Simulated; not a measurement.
# Ba2Zr2F12, a composed functional: a self-consistent calculation at fixed positions

Program: an electronic-structure code (development build), plane waves with its own PAW datasets. The cell is strained, with displaced atoms. It was generated, and needn't be a real material.

## Input

Lengths are in Å, energies in eV and positions fractional. Keys for the starting density, mixing and convergence are left out.

```yaml
crystal:
  lattice:
    - [3.803852, 5.662897, -0.009605]
    - [3.690181, -5.586019, 0.00081]
    - [0.006311, 0.005054, -5.420084]
  atoms:
    - { symbol: Ba, position: [0.263998, 0.775034, 0.577871] }
    - { symbol: Ba, position: [0.771867, 0.25548, 0.420489] }
    - { symbol: Zr, position: [0.238838, 0.251528, 0.987858] }
    - { symbol: Zr, position: [0.744859, 0.769599, 0.980882] }
    - { symbol: F, position: [0.476763, 0.537747, 0.828486] }
    - { symbol: F, position: [0.103093, 0.885443, 0.877009] }
    - { symbol: F, position: [0.588725, 0.434141, 0.15484] }
    - { symbol: F, position: [0.91394, 0.034806, 0.182458] }
    - { symbol: F, position: [0.702114, 0.928397, 0.747242] }
    - { symbol: F, position: [0.837012, 0.57814, 0.717306] }
    - { symbol: F, position: [0.91536, 0.643836, 0.17736] }
    - { symbol: F, position: [0.562031, 0.86953, 0.272522] }
    - { symbol: F, position: [0.329586, 0.064729, 0.238523] }
    - { symbol: F, position: [0.206256, 0.399029, 0.243682] }
    - { symbol: F, position: [0.059078, 0.312476, 0.735394] }
    - { symbol: F, position: [0.429757, 0.172799, 0.831879] }
kpoints:
  mp_grid: { grid: [3, 3, 4], shift: [0.0, 0.0, 0.0] }
magnetization:
  spin_polarized: false
scf:
  occupations: { method: cold, width: 0.0433 }
  lower_state_search: "off"
hamiltonian:
  pseudopotentials: { kind: paw }
  xc: { exchange: { pbe: 0.66, slater: 0.34 }, correlation: lyp }
basis:
  ecutwfc: 420
```

## Result

- Free energy: -29629.9969 eV per cell, -1851.8748 eV per atom (its zero depends on the PAW datasets)
- Energy extrapolated to zero smearing: -29629.9969 eV per cell
- Valence electrons: 128
- k-points at the start of the run: 19
- Spin: not polarised

Electrons near each atom are the smooth valence density's integral over a sphere (radii in Å: Ba 1.40, Zr 1.40, F 0.96). The spheres may overlap, only waves up to 11 Å⁻¹ are summed, and the values aren't ionic charges.

| Atom | Electrons |
|---|---|
| Ba 1 | 7.42 |
| Ba 2 | 7.41 |
| Zr 3 | 11.22 |
| Zr 4 | 10.86 |
| F 5 | 6.78 |
| F 6 | 6.77 |
| F 7 | 6.74 |
| F 8 | 6.78 |
| F 9 | 6.87 |
| F 10 | 6.72 |
| F 11 | 6.76 |
| F 12 | 6.72 |
| F 13 | 6.73 |
| F 14 | 6.84 |
| F 15 | 6.75 |
| F 16 | 6.84 |

Long-wave Fourier components of the smooth valence density, as its integral over the cell times exp(-iG·r), in electrons:

| h k l | d, Å | Re | Im |
|---|---|---|---|
| 1 0 0 | 6.295 | -0.68 | 2.45 |
| 0 1 0 | 6.178 | 2.67 | -0.78 |
| 1 -1 0 | 5.624 | 19.0 | -3.70 |
| 0 0 1 | 5.420 | 24.1 | 0.20 |
| 1 0 1 | 4.113 | 0.02 | -0.34 |
| 1 0 -1 | 4.101 | -1.88 | -3.33 |
| 0 1 1 | 4.076 | -4.40 | -3.55 |
| 0 1 -1 | 4.072 | 5.72 | 3.41 |
| 1 -1 1 | 3.906 | 31.8 | -7.03 |
| 1 -1 -1 | 3.899 | 29.6 | -10.9 |
| 1 1 0 | 3.746 | -20.1 | -0.70 |
| 2 -1 0 | 3.380 | -5.56 | 1.44 |
| 1 -2 0 | 3.326 | -9.45 | 7.79 |
| 2 0 0 | 3.148 | -8.08 | 1.74 |

This state isn't known to be the ground state.
